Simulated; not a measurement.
# Ba2CuWO6, PBE: a self-consistent calculation at fixed positions

Program: an electronic-structure code (development build), plane waves with its own PAW datasets. The cell is a known structure type with other elements put in, at an estimated volume. It was generated, and needn't be a real material.

## Input

Lengths are in Å, energies in eV and positions fractional. Keys for the starting density, mixing and convergence are left out.

```yaml
crystal:
  lattice:
    - [0.0, 3.97873565, 3.97873565]
    - [3.97873565, 0.0, 3.97873565]
    - [3.97873565, 3.97873565, 0.0]
  atoms:
    - { symbol: Ba, position: [0.25, 0.25, 0.25] }
    - { symbol: Ba, position: [0.75, 0.75, 0.75] }
    - { symbol: Cu, position: [0.0, 0.0, 0.0] }
    - { symbol: W, position: [0.5, 0.5, 0.5] }
    - { symbol: O, position: [0.73797, 0.26203, 0.26203] }
    - { symbol: O, position: [0.26203, 0.73797, 0.26203] }
    - { symbol: O, position: [0.26203, 0.73797, 0.73797] }
    - { symbol: O, position: [0.73797, 0.26203, 0.73797] }
    - { symbol: O, position: [0.26203, 0.26203, 0.73797] }
    - { symbol: O, position: [0.73797, 0.73797, 0.26203] }
kpoints:
  mp_grid: { grid: [4, 4, 4], shift: [0.0, 0.0, 0.0] }
magnetization:
  spin_polarized: false
scf:
  occupations: { method: fermi_dirac }
hamiltonian:
  pseudopotentials: { kind: paw }
  xc: pbe
basis:
  ecutwfc: 420
```

## Result

- Free energy: -32320.6851 eV per cell, -3232.0685 eV per atom (its zero depends on the PAW datasets)
- Energy extrapolated to zero smearing: -32320.6246 eV per cell
- Valence electrons: 89
- k-points at the start of the run: 8
- Spin: not polarised

Electrons near each atom are the smooth valence density's integral over a sphere (radii in Å: Ba 1.40, Cu 1.40, W 1.40, O 0.95). The spheres may overlap, only waves up to 11 Å⁻¹ are summed, and the values aren't ionic charges.

| Atom | Electrons |
|---|---|
| Ba 1 | 7.44 |
| Ba 2 | 7.44 |
| Cu 3 | 18.68 |
| W 4 | 13.87 |
| O 5 | 5.77 |
| O 6 | 5.77 |
| O 7 | 5.77 |
| O 8 | 5.77 |
| O 9 | 5.77 |
| O 10 | 5.77 |

Long-wave Fourier components of the smooth valence density, as its integral over the cell times exp(-iG·r), in electrons:

| h k l | d, Å | Re | Im |
|---|---|---|---|
| 0 1 0 | 4.594 | 4.10 | 0.00 |
| 1 0 0 | 4.594 | 4.10 | 0.00 |
| 0 0 1 | 4.594 | 4.10 | 0.00 |
| 1 1 1 | 4.594 | 4.10 | 0.00 |
| 1 1 0 | 3.979 | 25.2 | 0.00 |
| 0 1 1 | 3.979 | 25.2 | 0.00 |
| 1 0 1 | 3.979 | 25.2 | 0.00 |
| 1 -1 0 | 2.813 | 18.3 | 0.00 |
| 0 1 -1 | 2.813 | 18.3 | 0.00 |
| 1 0 -1 | 2.813 | 18.3 | 0.00 |
| 1 2 1 | 2.813 | 18.3 | 0.00 |
| 2 1 1 | 2.813 | 18.3 | 0.00 |
| 1 1 2 | 2.813 | 18.3 | 0.00 |
| 1 2 0 | 2.399 | 8.12 | 0.00 |

This state isn't known to be the ground state.
